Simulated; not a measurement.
# Si2Ir2Lu, r2SCAN: a self-consistent calculation at fixed positions

Program: an electronic-structure code (development build), plane waves with its own PAW datasets. The cell is a known structure type with other elements put in, then strained and with its atoms displaced. It was generated, and needn't be a real material.

## Input

Lengths are in Å, energies in eV and positions fractional. Keys for the starting density, mixing and convergence are left out.

```yaml
crystal:
  lattice:
    - [-0.043796, 4.065157, 0.003063]
    - [3.950691, -0.043796, -0.014171]
    - [1.970676, 2.006957, -4.892787]
  atoms:
    - { symbol: Si, position: [0.395626, 0.37672, 0.251436] }
    - { symbol: Si, position: [0.612466, 0.60808, 0.778767] }
    - { symbol: Ir, position: [0.739438, 0.210978, 0.502227] }
    - { symbol: Ir, position: [0.181167, 0.757825, 0.482172] }
    - { symbol: Lu, position: [0.021545, 0.980129, 0.985805] }
kpoints:
  mp_grid: { grid: [5, 5, 4], shift: [0.0, 0.0, 0.0] }
magnetization:
  spin_polarized: false
scf:
  occupations: { method: tetrahedron }
  lower_state_search: "off"
hamiltonian:
  pseudopotentials: { kind: paw }
  xc: r2scan
basis:
  ecutwfc: 500
```

## Result

- Free energy: -39923.6200 eV per cell, -7984.7240 eV per atom (its zero depends on the PAW datasets)
- Valence electrons: 67
- k-points at the start of the run: 51
- Spin: not polarised

Electrons near each atom are the smooth valence density's integral over a sphere (radii in Å: Si 1.40, Ir 1.40, Lu 1.40). The spheres may overlap, only waves up to 11 Å⁻¹ are summed, and the values aren't ionic charges.

| Atom | Electrons |
|---|---|
| Si 1 | 4.40 |
| Si 2 | 4.24 |
| Ir 3 | 16.48 |
| Ir 4 | 16.53 |
| Lu 5 | 22.88 |

Long-wave Fourier components of the smooth valence density, as its integral over the cell times exp(-iG·r), in electrons:

| h k l | d, Å | Re | Im |
|---|---|---|---|
| 0 0 1 | 4.887 | -5.94 | 0.48 |
| 1 0 0 | 3.755 | 20.5 | -1.47 |
| 1 0 1 | 3.751 | 11.1 | -2.34 |
| 0 1 1 | 3.671 | 14.1 | 3.88 |
| 0 1 0 | 3.653 | 19.8 | 2.61 |
| 1 -1 0 | 2.864 | 0.16 | -7.23 |
| 1 1 1 | 2.802 | 1.05 | -6.11 |
| 1 0 -1 | 2.544 | 13.8 | -3.80 |
| 1 0 2 | 2.540 | 20.9 | 2.21 |
| 0 1 2 | 2.522 | 15.6 | 4.54 |
| 0 1 -1 | 2.505 | 12.5 | 0.45 |
| 1 -1 -1 | 2.478 | 29.7 | -3.56 |
| 1 -1 1 | 2.464 | 29.2 | 0.37 |
| 0 0 2 | 2.444 | 29.1 | 4.36 |

This state isn't known to be the ground state.
